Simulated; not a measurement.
# Mg12O12, PBE +U: a self-consistent calculation at fixed positions

Program: an electronic-structure code (development build), plane waves with its own PAW datasets. The cell is a crystal's, with a point defect. It was generated, and needn't be a real material.

## Input

Lengths are in Å, energies in eV and positions fractional. Keys for the starting density, mixing and convergence are left out.

```yaml
crystal:
  lattice:
    - [0.0, 4.2317909, 4.2317909]
    - [4.2317909, 0.0, 4.2317909]
    - [6.34768635, 6.34768635, 0.0]
  atoms:
    - { symbol: Mg, position: [0.0, 0.0, 0.0] }
    - { symbol: Mg, position: [0.0, 0.0, 0.333333333] }
    - { symbol: Mg, position: [0.014709337, 0.014709337, 0.656860442] }
    - { symbol: Mg, position: [0.014709337, 0.485290663, 0.009806225] }
    - { symbol: Mg, position: [0.0, 0.5, 0.333333333] }
    - { symbol: Mg, position: [0.014709337, 0.485290663, 0.656860442] }
    - { symbol: Mg, position: [0.485290663, 0.014709337, 0.009806225] }
    - { symbol: Mg, position: [0.5, 0.0, 0.333333333] }
    - { symbol: Mg, position: [0.485290663, 0.014709337, 0.656860442] }
    - { symbol: Mg, position: [0.485290663, 0.485290663, 0.009806225] }
    - { symbol: Mg, position: [0.5, 0.5, 0.333333333] }
    - { symbol: Mg, position: [0.5, 0.5, 0.666666667] }
    - { symbol: O, position: [0.25, 0.25, 0.166666667] }
    - { symbol: O, position: [0.25, 0.25, 0.5] }
    - { symbol: O, position: [0.25, 0.25, 0.833333333] }
    - { symbol: O, position: [0.25, 0.75, 0.166666667] }
    - { symbol: O, position: [0.25, 0.75, 0.5] }
    - { symbol: O, position: [0.25, 0.75, 0.833333333] }
    - { symbol: O, position: [0.75, 0.25, 0.166666667] }
    - { symbol: O, position: [0.75, 0.25, 0.5] }
    - { symbol: O, position: [0.75, 0.25, 0.833333333] }
    - { symbol: O, position: [0.75, 0.75, 0.166666667] }
    - { symbol: O, position: [0.75, 0.75, 0.5] }
    - { symbol: O, position: [0.75, 0.75, 0.833333333], spin: 1.0 }
kpoints:
  mp_grid: { grid: [4, 4, 3], shift: [0.0, 0.0, 0.0] }
magnetization:
  spin_polarized: true
scf:
  occupations: { method: fermi_dirac }
hamiltonian:
  pseudopotentials: { kind: paw }
  xc: pbe
  hubbard:
    projectors: all-electron-ortho-atomic
    sites: [{ species: O, l: p, u_eff: 5.59 }]
basis:
  ecutwfc: 420
total_charge: 1
```

## Result

- Free energy: -29922.2358 eV per cell, -1246.7598 eV per atom (its zero depends on the PAW datasets)
- Energy extrapolated to zero smearing: -29922.2357 eV per cell
- Valence electrons: 191
- k-points at the start of the run: 17
- Spin: collinear
- Total spin moment of the cell: about 1.0 μB

Electrons near each atom are the smooth valence density's integral over a sphere (radii in Å: Mg 1.40, O 0.95). The spheres may overlap, only waves up to 11 Å⁻¹ are summed, and the values aren't ionic charges. The spin moments are the program's own, from other spheres that don't overlap.

| Atom | Electrons | Spin moment, μB |
|---|---|---|
| Mg 1 | 9.61 | 0.00 |
| Mg 2 | 9.61 | 0.00 |
| Mg 3 | 9.65 | 0.00 |
| Mg 4 | 9.64 | 0.00 |
| Mg 5 | 9.60 | 0.00 |
| Mg 6 | 9.64 | 0.00 |
| Mg 7 | 9.64 | 0.00 |
| Mg 8 | 9.60 | 0.00 |
| Mg 9 | 9.64 | 0.00 |
| Mg 10 | 9.65 | 0.00 |
| Mg 11 | 9.61 | 0.00 |
| Mg 12 | 9.61 | 0.00 |
| O 13 | 5.89 | 0.00 |
| O 14 | 5.89 | 0.00 |
| O 15 | 5.83 | 0.00 |
| O 16 | 5.83 | 0.02 |
| O 17 | 5.83 | 0.02 |
| O 18 | 5.84 | 0.00 |
| O 19 | 5.83 | 0.02 |
| O 20 | 5.83 | 0.02 |
| O 21 | 5.84 | 0.00 |
| O 22 | 5.83 | 0.02 |
| O 23 | 5.83 | 0.02 |
| O 24 | 5.51 | 0.80 |

Long-wave Fourier components of the smooth valence density, as its integral over the cell times exp(-iG·r), in electrons:

| h k l | d, Å | Re | Im |
|---|---|---|---|
| 0 0 1 | 7.330 | -1.57 | -2.72 |
| 1 1 1 | 5.183 | 1.95 | 3.37 |
| 0 1 0 | 4.886 | 0.00 | -4.95 |
| 0 1 1 | 4.886 | 1.73 | -1.00 |
| 1 0 0 | 4.886 | 0.00 | -4.95 |
| 1 0 1 | 4.886 | 1.73 | -1.00 |
| 1 1 0 | 4.232 | 0.13 | 0.00 |
| 1 1 2 | 4.232 | -2.24 | 3.87 |
| 0 0 2 | 3.665 | 2.46 | -4.27 |
| 0 1 -1 | 3.555 | -2.21 | -1.28 |
| 1 0 2 | 3.555 | -1.01 | -0.58 |
| 0 1 2 | 3.555 | -1.01 | -0.58 |
| 1 0 -1 | 3.555 | -2.21 | -1.28 |
| 1 1 3 | 2.992 | 0.38 | 0.00 |

This state isn't known to be the ground state.
